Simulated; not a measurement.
# K2OsBr6, r2SCAN: a self-consistent calculation at fixed positions

Program: an electronic-structure code (development build), plane waves with its own PAW datasets. The cell is a slab in vacuum. It was generated, and needn't be a real material.

## Input

Lengths are in Å, energies in eV and positions fractional. Keys for the starting density, mixing and convergence are left out.

```yaml
crystal:
  lattice:
    - [7.14078, 0.0, 0.0]
    - [3.572516, -6.176258, 0.0]
    - [0.0, 0.0, 18.046502]
  atoms:
    - { symbol: K, position: [0.505119, 0.510097, 0.266338] }
    - { symbol: K, position: [0.832155, 0.843321, 0.071952] }
    - { symbol: Os, position: [0.170941, 0.185486, 0.152109] }
    - { symbol: Br, position: [0.504061, 0.989526, 0.239956] }
    - { symbol: Br, position: [0.995939, 0.484781, 0.231969] }
    - { symbol: Br, position: [0.828418, 0.352145, 0.068952] }
    - { symbol: Br, position: [0.31052, 0.830138, 0.089101] }
    - { symbol: Br, position: [0.330426, 0.301207, 0.082028] }
    - { symbol: Br, position: [0.996901, 0.029962, 0.246898] }
kpoints:
  mp_grid: { grid: [3, 3, 1], shift: [0.0, 0.5, 0.0] }
magnetization:
  spin_polarized: false
scf:
  occupations: { method: fermi_dirac }
  lower_state_search: "off"
hamiltonian:
  pseudopotentials: { kind: paw }
  xc: r2scan
basis:
  ecutwfc: 500
```

## Result

- Free energy: -31246.9106 eV per cell, -3471.8790 eV per atom (its zero depends on the PAW datasets)
- Energy extrapolated to zero smearing: -31246.7603 eV per cell
- Valence electrons: 76
- k-points at the start of the run: 5
- Spin: not polarised

Electrons near each atom are the smooth valence density's integral over a sphere (radii in Å: K 1.40, Os 1.40, Br 1.40). The spheres may overlap, only waves up to 11 Å⁻¹ are summed, and the values aren't ionic charges.

| Atom | Electrons |
|---|---|
| K 1 | 7.78 |
| K 2 | 7.78 |
| Os 3 | 15.03 |
| Br 4 | 6.09 |
| Br 5 | 6.22 |
| Br 6 | 6.09 |
| Br 7 | 6.14 |
| Br 8 | 6.48 |
| Br 9 | 6.10 |

Long-wave Fourier components of the smooth valence density, as its integral over the cell times exp(-iG·r), in electrons:

| h k l | d, Å | Re | Im |
|---|---|---|---|
| 0 0 1 | 18.047 | 35.4 | -55.8 |
| 0 0 2 | 9.023 | -16.8 | -37.4 |
| 1 1 0 | 6.183 | -7.95 | -12.3 |
| 1 0 0 | 6.181 | 6.46 | -10.2 |
| 0 1 0 | 6.176 | 5.48 | -12.2 |
| 0 0 3 | 6.016 | -11.6 | -3.91 |
| 1 1 1 | 5.849 | -18.1 | 0.45 |
| 1 1 -1 | 5.849 | 3.33 | -10.7 |
| 1 0 1 | 5.848 | -2.93 | -9.10 |
| 1 0 -1 | 5.848 | 15.6 | -1.36 |
| 0 1 1 | 5.843 | -5.15 | -10.0 |
| 0 1 -1 | 5.843 | 14.9 | -2.52 |
| 1 1 2 | 5.101 | -8.50 | 17.8 |
| 1 1 -2 | 5.101 | 8.63 | -4.71 |

This state isn't known to be the ground state.
